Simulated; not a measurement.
# Tb2Ge2S8K2, r2SCAN: a self-consistent calculation at fixed positions

Program: an electronic-structure code (development build), plane waves with its own PAW datasets. The cell is a slab in vacuum. It was generated, and needn't be a real material.

## Input

Lengths are in Å, energies in eV and positions fractional. Keys for the starting density, mixing and convergence are left out.

```yaml
crystal:
  lattice:
    - [6.851507, 0.0, 0.0]
    - [0.121944, -6.708331, 0.0]
    - [0.0, 0.0, 24.59194126]
  atoms:
    - { symbol: Tb, position: [0.173902, 0.141272, 0.43891749] }
    - { symbol: Tb, position: [0.621121, 0.656584, 0.40853245] }
    - { symbol: Ge, position: [0.600726, 0.210431, 0.35704754] }
    - { symbol: Ge, position: [0.094132, 0.601347, 0.48325424] }
    - { symbol: S, position: [0.824406, 0.971711, 0.34564169] }
    - { symbol: S, position: [0.373731, 0.811624, 0.49942096] }
    - { symbol: S, position: [0.85004, 0.870506, 0.50641397] }
    - { symbol: S, position: [0.383089, 0.93385, 0.34786097] }
    - { symbol: S, position: [0.090305, 0.35721, 0.55428066] }
    - { symbol: S, position: [0.623742, 0.070348, 0.65435832] }
    - { symbol: S, position: [0.052793, 0.490332, 0.40962024] }
    - { symbol: S, position: [0.567868, 0.295909, 0.45971564] }
    - { symbol: K, position: [0.143712, 0.947955, 0.6260357] }
    - { symbol: K, position: [0.599809, 0.465493, 0.57484394] }
kpoints:
  mp_grid: { grid: [3, 3, 1], shift: [0.5, 0.5, 0.0] }
magnetization:
  spin_polarized: false
scf:
  occupations: { method: fermi_dirac, width: 0.0687 }
hamiltonian:
  pseudopotentials: { kind: paw }
  xc: r2scan
efield:
  axis: 3
  dipole_correction: true
  amplitude: -0.168
basis:
  ecutwfc: 500
```

## Result

- Free energy: -38851.1043 eV per cell, -2775.0789 eV per atom (its zero depends on the PAW datasets)
- Energy extrapolated to zero smearing: -38850.9526 eV per cell
- Valence electrons: 132
- k-points at the start of the run: 5
- Spin: not polarised

Electrons near each atom are the smooth valence density's integral over a sphere (radii in Å: Tb 1.40, Ge 1.40, S 1.32, K 1.40). The spheres may overlap, only waves up to 11 Å⁻¹ are summed, and the values aren't ionic charges.

| Atom | Electrons |
|---|---|
| Tb 1 | 16.61 |
| Tb 2 | 16.59 |
| Ge 3 | 12.86 |
| Ge 4 | 13.26 |
| S 5 | 5.24 |
| S 6 | 5.22 |
| S 7 | 5.12 |
| S 8 | 5.21 |
| S 9 | 5.18 |
| S 10 | 4.95 |
| S 11 | 5.65 |
| S 12 | 5.27 |
| K 13 | 7.78 |
| K 14 | 7.81 |

Long-wave Fourier components of the smooth valence density, as its integral over the cell times exp(-iG·r), in electrons:

| h k l | d, Å | Re | Im |
|---|---|---|---|
| 0 0 1 | 24.592 | -108 | -26.5 |
| 0 0 2 | 12.296 | 53.0 | 39.1 |
| 0 0 3 | 8.197 | -1.82 | -34.3 |
| 1 0 0 | 6.850 | -7.05 | -1.21 |
| 0 1 0 | 6.708 | 4.33 | -3.17 |
| 1 0 1 | 6.599 | 7.36 | 14.6 |
| 1 0 -1 | 6.599 | -5.06 | -3.99 |
| 0 1 1 | 6.472 | -0.15 | -0.27 |
| 0 1 -1 | 6.472 | 5.64 | 0.76 |
| 0 0 4 | 6.148 | -20.5 | 20.3 |
| 1 0 2 | 5.984 | 4.96 | -25.5 |
| 1 0 -2 | 5.984 | 18.4 | -2.04 |
| 0 1 2 | 5.889 | -13.2 | 5.83 |
| 0 1 -2 | 5.889 | -19.8 | 6.25 |

This state isn't known to be the ground state.
